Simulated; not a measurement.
# PbLi3, r2SCAN: a self-consistent calculation at fixed positions

Program: an electronic-structure code (development build), plane waves with its own PAW datasets. The cell is strained, with displaced atoms. It was generated, and needn't be a real material.

## Input

Lengths are in Å, energies in eV and positions fractional. Keys for the starting density, mixing and convergence are left out.

```yaml
crystal:
  lattice:
    - [0.06806, 3.354928, 3.1019]
    - [3.176022, 0.094028, 3.075932]
    - [3.332158, 3.485096, -0.062108]
  atoms:
    - { symbol: Pb, position: [0.032924, 0.002723, 0.989442] }
    - { symbol: Li, position: [0.535675, 0.483762, 0.467816] }
    - { symbol: Li, position: [0.265033, 0.256981, 0.231299] }
    - { symbol: Li, position: [0.752625, 0.806838, 0.671102] }
kpoints:
  mp_grid: { grid: [5, 5, 5], shift: [0.5, 0.0, 0.5] }
magnetization:
  spin_polarized: false
scf:
  occupations: { method: fermi_dirac, width: 0.0232 }
  lower_state_search: "off"
hamiltonian:
  pseudopotentials: { kind: paw }
  xc: r2scan
basis:
  ecutwfc: 500
```

## Result

- Free energy: -12537.5173 eV per cell, -3134.3793 eV per atom (its zero depends on the PAW datasets)
- Energy extrapolated to zero smearing: -12537.5163 eV per cell
- Valence electrons: 23
- k-points at the start of the run: 63
- Spin: not polarised

Electrons near each atom are the smooth valence density's integral over a sphere (radii in Å: Pb 1.40, Li 1.40). The spheres may overlap, only waves up to 11 Å⁻¹ are summed, and the values aren't ionic charges.

| Atom | Electrons |
|---|---|
| Pb 1 | 12.20 |
| Li 2 | 2.61 |
| Li 3 | 2.82 |
| Li 4 | 2.85 |

Long-wave Fourier components of the smooth valence density, as its integral over the cell times exp(-iG·r), in electrons:

| h k l | d, Å | Re | Im |
|---|---|---|---|
| 0 0 1 | 3.863 | 6.59 | -0.04 |
| 1 1 1 | 3.762 | 7.38 | -1.60 |
| 1 0 0 | 3.671 | 6.72 | -1.40 |
| 0 1 0 | 3.628 | 7.59 | -0.49 |
| 1 0 1 | 3.367 | 6.57 | -2.19 |
| 0 1 1 | 3.214 | 5.99 | 0.56 |
| 1 1 0 | 3.119 | 5.80 | -1.00 |
| 1 1 2 | 2.408 | 10.1 | 1.03 |
| 0 1 -1 | 2.299 | 9.43 | -2.03 |
| 2 1 1 | 2.277 | 9.57 | -2.10 |
| 1 0 -1 | 2.269 | 9.30 | -3.14 |
| 1 -1 0 | 2.250 | 9.56 | -1.03 |
| 1 2 1 | 2.208 | 9.53 | -1.05 |
| 1 0 2 | 2.057 | 3.93 | 0.02 |

This state isn't known to be the ground state.
